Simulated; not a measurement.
# Mg2Sb2Sr, PBE: a self-consistent calculation at fixed positions

Program: an electronic-structure code (development build), plane waves with its own PAW datasets. The cell is strained, with displaced atoms. It was generated, and needn't be a real material.

## Input

Lengths are in Å, energies in eV and positions fractional. Keys for the starting density, mixing and convergence are left out.

```yaml
crystal:
  lattice:
    - [4.814145, -0.09748, -0.021607]
    - [-2.491493, 4.211178, -0.050906]
    - [-0.035996, -0.11871, 8.10814]
  atoms:
    - { symbol: Mg, position: [0.341954, 0.675914, 0.629423] }
    - { symbol: Mg, position: [0.708142, 0.321716, 0.36753] }
    - { symbol: Sb, position: [0.32293, 0.651271, 0.258025] }
    - { symbol: Sb, position: [0.647811, 0.28764, 0.72352] }
    - { symbol: Sr, position: [0.021189, 0.013687, 0.002172] }
kpoints:
  mp_grid: { grid: [5, 4, 3], shift: [0.0, 0.0, 0.5] }
magnetization:
  spin_polarized: false
scf:
  occupations: { method: fermi_dirac }
  lower_state_search: "off"
hamiltonian:
  pseudopotentials: { kind: paw }
  xc: pbe
basis:
  ecutwfc: 420
```

## Result

- Free energy: -20364.2318 eV per cell, -4072.8464 eV per atom (its zero depends on the PAW datasets)
- Energy extrapolated to zero smearing: -20364.2315 eV per cell
- Valence electrons: 60
- k-points at the start of the run: 31
- Spin: not polarised

Electrons near each atom are the smooth valence density's integral over a sphere (radii in Å: Mg 1.40, Sb 1.40, Sr 1.40). The spheres may overlap, only waves up to 11 Å⁻¹ are summed, and the values aren't ionic charges.

| Atom | Electrons |
|---|---|
| Mg 1 | 8.88 |
| Mg 2 | 8.87 |
| Sb 3 | 13.24 |
| Sb 4 | 13.24 |
| Sr 5 | 7.96 |

Long-wave Fourier components of the smooth valence density, as its integral over the cell times exp(-iG·r), in electrons:

| h k l | d, Å | Re | Im |
|---|---|---|---|
| 0 0 1 | 8.105 | -7.03 | -0.41 |
| 1 -1 0 | 4.240 | -16.4 | 2.65 |
| 0 1 0 | 4.159 | -10.0 | -2.40 |
| 1 0 0 | 4.093 | -11.8 | -0.90 |
| 0 0 2 | 4.053 | -16.5 | -2.71 |
| 1 -1 1 | 3.767 | 22.5 | -0.82 |
| 1 -1 -1 | 3.747 | 4.98 | -0.31 |
| 0 1 -1 | 3.745 | 2.50 | -2.88 |
| 1 0 -1 | 3.688 | 18.6 | 0.98 |
| 0 1 1 | 3.656 | 19.2 | 4.24 |
| 1 0 1 | 3.620 | 3.65 | -5.38 |
| 0 1 -2 | 2.946 | 2.94 | 0.69 |
| 1 -1 2 | 2.939 | 22.2 | -1.90 |
| 1 -1 -2 | 2.920 | 6.88 | -0.95 |

This state isn't known to be the ground state.
